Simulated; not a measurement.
# K2Cl2O4, PBE: a self-consistent calculation at fixed positions

Program: an electronic-structure code (development build), plane waves with its own PAW datasets. The cell is strained, with displaced atoms. It was generated, and needn't be a real material.

## Input

Lengths are in Å, energies in eV and positions fractional. Keys for the starting density, mixing and convergence are left out.

```yaml
crystal:
  lattice:
    - [3.056808, 3.210912, 0.010262]
    - [3.088583, -3.241516, -0.016062]
    - [0.006962, -0.030432, -7.401921]
  atoms:
    - { symbol: K, position: [0.983377, 0.986469, 0.004253] }
    - { symbol: K, position: [0.998409, 0.971487, 0.512968] }
    - { symbol: Cl, position: [0.481462, 0.53934, 0.751357] }
    - { symbol: Cl, position: [0.523369, 0.454582, 0.269706] }
    - { symbol: O, position: [0.128134, 0.454548, 0.757494] }
    - { symbol: O, position: [0.883216, 0.534781, 0.246154] }
    - { symbol: O, position: [0.481641, 0.127059, 0.24771] }
    - { symbol: O, position: [0.530476, 0.872312, 0.737836] }
kpoints:
  mp_grid: { grid: [4, 4, 3], shift: [0.5, 0.0, 0.5] }
magnetization:
  spin_polarized: false
scf:
  occupations: { method: fermi_dirac }
  lower_state_search: "off"
hamiltonian:
  pseudopotentials: { kind: paw }
  xc: pbe
basis:
  ecutwfc: 420
```

## Result

- Free energy: -7499.4207 eV per cell, -937.4276 eV per atom (its zero depends on the PAW datasets)
- Energy extrapolated to zero smearing: -7499.4207 eV per cell
- Valence electrons: 56
- k-points at the start of the run: 24
- Spin: not polarised

Electrons near each atom are the smooth valence density's integral over a sphere (radii in Å: K 1.40, Cl 1.28, O 0.95). The spheres may overlap, only waves up to 11 Å⁻¹ are summed, and the values aren't ionic charges.

| Atom | Electrons |
|---|---|
| K 1 | 7.83 |
| K 2 | 7.84 |
| Cl 3 | 7.61 |
| Cl 4 | 7.58 |
| O 5 | 5.73 |
| O 6 | 5.69 |
| O 7 | 5.90 |
| O 8 | 5.88 |

Long-wave Fourier components of the smooth valence density, as its integral over the cell times exp(-iG·r), in electrons:

| h k l | d, Å | Re | Im |
|---|---|---|---|
| 0 0 1 | 7.402 | -0.62 | 0.44 |
| 0 1 0 | 4.472 | 0.76 | 1.23 |
| 1 0 0 | 4.428 | 0.75 | 1.04 |
| 0 1 1 | 3.840 | -6.90 | -0.46 |
| 0 1 -1 | 3.816 | 6.89 | -1.09 |
| 1 0 -1 | 3.807 | -5.46 | 0.23 |
| 1 0 1 | 3.793 | 7.57 | 0.41 |
| 0 0 2 | 3.701 | -16.1 | -0.88 |
| 1 -1 0 | 3.226 | 7.18 | -0.49 |
| 1 1 0 | 3.073 | 1.69 | 2.24 |
| 1 -1 -1 | 2.966 | 16.6 | -0.32 |
| 1 -1 1 | 2.949 | -17.1 | 2.08 |
| 0 1 2 | 2.861 | 18.4 | -0.91 |
| 1 0 -2 | 2.846 | 17.1 | 1.30 |

This state isn't known to be the ground state.
